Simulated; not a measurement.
# I3Tl2Ag2, a composed functional: a self-consistent calculation at fixed positions

Program: an electronic-structure code (development build), plane waves with its own PAW datasets. The cell is a crystal's, with a point defect. It was generated, and needn't be a real material.

## Input

Lengths are in Å, energies in eV and positions fractional. Keys for the starting density, mixing and convergence are left out.

```yaml
crystal:
  lattice:
    - [-4.310519, 4.342038, 3.830223]
    - [4.388737, -4.34588, 3.919568]
    - [4.189666, 4.225026, -3.834407]
  atoms:
    - { symbol: I, position: [0.171679, 0.329928, 0.479884] }
    - { symbol: I, position: [0.274032, 0.784105, 0.10896] }
    - { symbol: I, position: [0.81772, 0.682644, 0.516325] }
    - { symbol: Tl, position: [0.26473, 0.271626, 0.9954] }
    - { symbol: Tl, position: [0.731543, 0.735933, 0.994529] }
    - { symbol: Ag, position: [0.297478, 0.77985, 0.538632] }
    - { symbol: Ag, position: [0.759719, 0.254111, 0.484934] }
kpoints:
  mp_grid: { grid: [3, 3, 3], shift: [0.0, 0.5, 0.0] }
magnetization:
  spin_polarized: false
scf:
  occupations: { method: gaussian, width: 0.014 }
  lower_state_search: "off"
hamiltonian:
  pseudopotentials: { kind: paw }
  xc: { exchange: { rpw86: 0.49, slater: 0.51 }, correlation: pbesol }
total_charge: 1
basis:
  ecutwfc: 420
```

## Result

- Free energy: -59974.4350 eV per cell, -8567.7764 eV per atom (its zero depends on the PAW datasets)
- Energy extrapolated to zero smearing: -59974.4350 eV per cell
- Valence electrons: 114
- k-points at the start of the run: 14
- Spin: not polarised

Electrons near each atom are the smooth valence density's integral over a sphere (radii in Å: I 1.40, Tl 1.40, Ag 1.40). The spheres may overlap, only waves up to 11 Å⁻¹ are summed, and the values aren't ionic charges.

| Atom | Electrons |
|---|---|
| I 1 | 14.99 |
| I 2 | 14.95 |
| I 3 | 14.96 |
| Tl 4 | 11.05 |
| Tl 5 | 11.05 |
| Ag 6 | 17.77 |
| Ag 7 | 17.81 |

Long-wave Fourier components of the smooth valence density, as its integral over the cell times exp(-iG·r), in electrons:

| h k l | d, Å | Re | Im |
|---|---|---|---|
| 1 -1 0 | 6.147 | -9.20 | 3.60 |
| 0 0 1 | 5.976 | -29.6 | -6.58 |
| 0 1 0 | 5.807 | -9.61 | 14.6 |
| 0 1 -1 | 5.748 | 9.89 | 12.2 |
| 1 0 0 | 5.744 | 4.60 | -13.2 |
| 1 0 -1 | 5.693 | -6.24 | -12.5 |
| 1 -1 -1 | 4.287 | 21.5 | -9.82 |
| 1 -1 1 | 4.282 | 24.4 | 3.31 |
| 1 1 -1 | 3.874 | -9.69 | 10.3 |
| 1 -2 0 | 3.494 | -28.3 | 8.18 |
| 1 -2 1 | 3.479 | 21.5 | 13.1 |
| 2 -1 0 | 3.453 | 25.6 | 12.3 |
| 2 -1 -1 | 3.443 | -28.8 | 7.12 |
| 0 1 1 | 3.429 | 7.93 | 7.92 |

This state isn't known to be the ground state.
